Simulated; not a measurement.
# LaBi2O4I, r2SCAN: a self-consistent calculation at fixed positions

Program: an electronic-structure code (development build), plane waves with its own PAW datasets. The cell is a known structure type with other elements put in, at an estimated volume, with no exact symmetry. It was generated, and needn't be a real material.

## Input

Lengths are in Å, energies in eV and positions fractional. Keys for the starting density, mixing and convergence are left out.

```yaml
crystal:
  lattice:
    - [4.09630577, -0.022625, 0.10231539]
    - [-0.022625, 4.06650599, -0.15937574]
    - [0.24692793, -0.38463604, 9.73969343]
  atoms:
    - { symbol: La, position: [0.923494, 0.982165, 0.037789] }
    - { symbol: Bi, position: [0.564475, 0.477782, 0.73149] }
    - { symbol: Bi, position: [0.508076, 0.474065, 0.268948] }
    - { symbol: O, position: [0.521902, 0.053784, 0.827776] }
    - { symbol: O, position: [0.057088, 0.504813, 0.831159] }
    - { symbol: O, position: [0.418631, 0.984442, 0.182776] }
    - { symbol: O, position: [0.018373, 0.481666, 0.155545] }
    - { symbol: I, position: [0.022173, 0.001615, 0.534976] }
kpoints:
  mp_grid: { grid: [5, 5, 2], shift: [0.0, 0.5, 0.5] }
magnetization:
  spin_polarized: false
scf:
  occupations: { method: methfessel_paxton, width: 0.1238 }
  lower_state_search: "off"
hamiltonian:
  pseudopotentials: { kind: paw }
  xc: r2scan
basis:
  ecutwfc: 500
```

## Result

- Free energy: -40892.3924 eV per cell, -5111.5490 eV per atom (its zero depends on the PAW datasets)
- Energy extrapolated to zero smearing: -40892.3926 eV per cell
- Valence electrons: 82
- k-points at the start of the run: 25
- Spin: not polarised

Electrons near each atom are the smooth valence density's integral over a sphere (radii in Å: La 1.40, Bi 1.40, O 0.95, I 1.40). The spheres may overlap, only waves up to 11 Å⁻¹ are summed, and the values aren't ionic charges.

| Atom | Electrons |
|---|---|
| La 1 | 8.17 |
| Bi 2 | 12.79 |
| Bi 3 | 12.66 |
| O 4 | 5.67 |
| O 5 | 5.62 |
| O 6 | 5.72 |
| O 7 | 5.71 |
| I 8 | 15.12 |

Long-wave Fourier components of the smooth valence density, as the integral over the cell of the density times exp(-iG·r), in electrons:

| h k l | d, Å | Re | Im |
|---|---|---|---|
| 0 0 1 | 9.708 | 1.83 | 1.51 |
| 0 0 2 | 4.854 | -14.8 | -8.78 |
| 1 0 0 | 4.092 | -1.04 | 1.22 |
| 0 1 0 | 4.057 | -1.55 | -4.12 |
| 0 1 -1 | 3.852 | -6.33 | -0.41 |
| 1 0 1 | 3.840 | -7.72 | 3.46 |
| 1 0 -1 | 3.706 | 0.50 | -0.06 |
| 0 1 1 | 3.643 | -3.76 | 0.72 |
| 0 1 -2 | 3.240 | 27.3 | 9.53 |
| 0 0 3 | 3.236 | -18.0 | 3.34 |
| 1 0 2 | 3.208 | 29.7 | -8.71 |
| 1 0 -2 | 3.055 | 28.9 | 6.59 |
| 0 1 2 | 3.000 | 27.6 | -2.41 |
| 1 -1 0 | 2.893 | 10.0 | -5.62 |

This state isn't known to be the ground state.
